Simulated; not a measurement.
# OsZrF6, r2SCAN: a self-consistent calculation at fixed positions

Program: an electronic-structure code (development build), plane waves with its own PAW datasets. The cell is a known structure type with other elements put in, at an estimated volume. It was generated, and needn't be a real material.

## Input

Lengths are in Å, energies in eV and positions fractional. Keys for the starting density, mixing and convergence are left out.

```yaml
crystal:
  lattice:
    - [0.0, 4.02774613, 4.02774613]
    - [4.02774613, 0.0, 4.02774613]
    - [4.02774613, 4.02774613, 0.0]
  atoms:
    - { symbol: Os, position: [0.0, 0.0, 0.0] }
    - { symbol: Zr, position: [0.5, 0.5, 0.5] }
    - { symbol: F, position: [0.748, 0.252, 0.252] }
    - { symbol: F, position: [0.252, 0.748, 0.252] }
    - { symbol: F, position: [0.252, 0.748, 0.748] }
    - { symbol: F, position: [0.748, 0.252, 0.748] }
    - { symbol: F, position: [0.252, 0.252, 0.748] }
    - { symbol: F, position: [0.748, 0.748, 0.252] }
kpoints:
  mp_grid: { grid: [4, 4, 4], shift: [0.0, 0.0, 0.0] }
magnetization:
  spin_polarized: false
scf:
  occupations: { method: methfessel_paxton, width: 0.0238 }
  lower_state_search: "off"
hamiltonian:
  pseudopotentials: { kind: paw }
  xc: r2scan
basis:
  ecutwfc: 500
```

## Result

- Free energy: -20455.2284 eV per cell, -2556.9035 eV per atom (its zero depends on the PAW datasets)
- Energy extrapolated to zero smearing: -20455.2284 eV per cell
- Valence electrons: 70
- k-points at the start of the run: 8
- Spin: not polarised

Electrons near each atom are the smooth valence density's integral over a sphere (radii in Å: Os 1.40, Zr 1.40, F 0.96). The spheres may overlap, only waves up to 11 Å⁻¹ are summed, and the values aren't ionic charges.

| Atom | Electrons |
|---|---|
| Os 1 | 15.08 |
| Zr 2 | 10.57 |
| F 3 | 6.81 |
| F 4 | 6.81 |
| F 5 | 6.81 |
| F 6 | 6.81 |
| F 7 | 6.81 |
| F 8 | 6.81 |

Long-wave Fourier components of the smooth valence density, as its integral over the cell times exp(-iG·r), in electrons:

| h k l | d, Å | Re | Im |
|---|---|---|---|
| 0 0 1 | 4.651 | 3.53 | 0.00 |
| 0 1 0 | 4.651 | 3.53 | 0.00 |
| 1 0 0 | 4.651 | 3.53 | 0.00 |
| 1 1 1 | 4.651 | 3.53 | 0.00 |
| 0 1 1 | 4.028 | 31.2 | 0.00 |
| 1 0 1 | 4.028 | 31.2 | 0.00 |
| 1 1 0 | 4.028 | 31.2 | 0.00 |
| 0 1 -1 | 2.848 | 3.44 | 0.00 |
| 1 0 -1 | 2.848 | 3.44 | 0.00 |
| 1 1 2 | 2.848 | 3.44 | 0.00 |
| 1 2 1 | 2.848 | 3.44 | 0.00 |
| 1 -1 0 | 2.848 | 3.44 | 0.00 |
| 2 1 1 | 2.848 | 3.44 | 0.00 |
| 0 1 2 | 2.429 | 2.80 | 0.00 |

This state isn't known to be the ground state.
